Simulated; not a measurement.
# As2Ge2Nb2, PBE: a self-consistent calculation at fixed positions

Program: an electronic-structure code (development build), plane waves with its own PAW datasets. The cell is a known structure type with other elements put in, then strained and with its atoms displaced. It was generated, and needn't be a real material.

## Input

Lengths are in Å, energies in eV and positions fractional. Keys for the starting density, mixing and convergence are left out.

```yaml
crystal:
  lattice:
    - [3.475757, 0.038981, 0.040402]
    - [0.038981, 3.43374, -0.01356]
    - [0.091423, -0.030685, 7.799008]
  atoms:
    - { symbol: As, position: [0.236932, 0.267094, 0.607465] }
    - { symbol: As, position: [0.744615, 0.754858, 0.38587] }
    - { symbol: Ge, position: [0.75149, 0.254001, 0.001239] }
    - { symbol: Ge, position: [0.243936, 0.767848, 0.988537] }
    - { symbol: Nb, position: [0.240215, 0.240789, 0.263767] }
    - { symbol: Nb, position: [0.723804, 0.747478, 0.746112] }
kpoints:
  mp_grid: { grid: [5, 5, 3], shift: [0.0, 0.0, 0.5] }
magnetization:
  spin_polarized: false
scf:
  occupations: { method: fermi_dirac }
  lower_state_search: "off"
hamiltonian:
  pseudopotentials: { kind: paw }
  xc: pbe
basis:
  ecutwfc: 420
```

## Result

- Free energy: -27408.6698 eV per cell, -4568.1116 eV per atom (its zero depends on the PAW datasets)
- Energy extrapolated to zero smearing: -27408.6391 eV per cell
- Valence electrons: 84
- k-points at the start of the run: 38
- Spin: not polarised

Electrons near each atom are the smooth valence density's integral over a sphere (radii in Å: As 1.40, Ge 1.40, Nb 1.40). The spheres may overlap, only waves up to 11 Å⁻¹ are summed, and the values aren't ionic charges.

| Atom | Electrons |
|---|---|
| As 1 | 14.32 |
| As 2 | 14.36 |
| Ge 3 | 13.63 |
| Ge 4 | 13.65 |
| Nb 5 | 11.65 |
| Nb 6 | 11.72 |

Long-wave Fourier components of the smooth valence density, as its integral over the cell times exp(-iG·r), in electrons:

| h k l | d, Å | Re | Im |
|---|---|---|---|
| 0 0 1 | 7.797 | 3.38 | 0.43 |
| 0 0 2 | 3.899 | 8.79 | 2.66 |
| 1 0 0 | 3.474 | 0.20 | -0.05 |
| 0 1 0 | 3.433 | 0.40 | 0.02 |
| 1 0 1 | 3.202 | -0.22 | -0.10 |
| 0 1 -1 | 3.152 | 3.33 | 1.97 |
| 1 0 -1 | 3.146 | 0.21 | 1.59 |
| 0 1 1 | 3.132 | -0.36 | -0.76 |
| 1 0 2 | 2.625 | -14.2 | -1.55 |
| 0 0 3 | 2.599 | 28.3 | 2.08 |
| 0 1 -2 | 2.587 | 18.3 | -2.39 |
| 0 1 2 | 2.566 | -17.5 | 0.46 |
| 1 0 -2 | 2.564 | 16.2 | 0.23 |
| 1 1 0 | 2.470 | -10.8 | -2.35 |

This state isn't known to be the ground state.
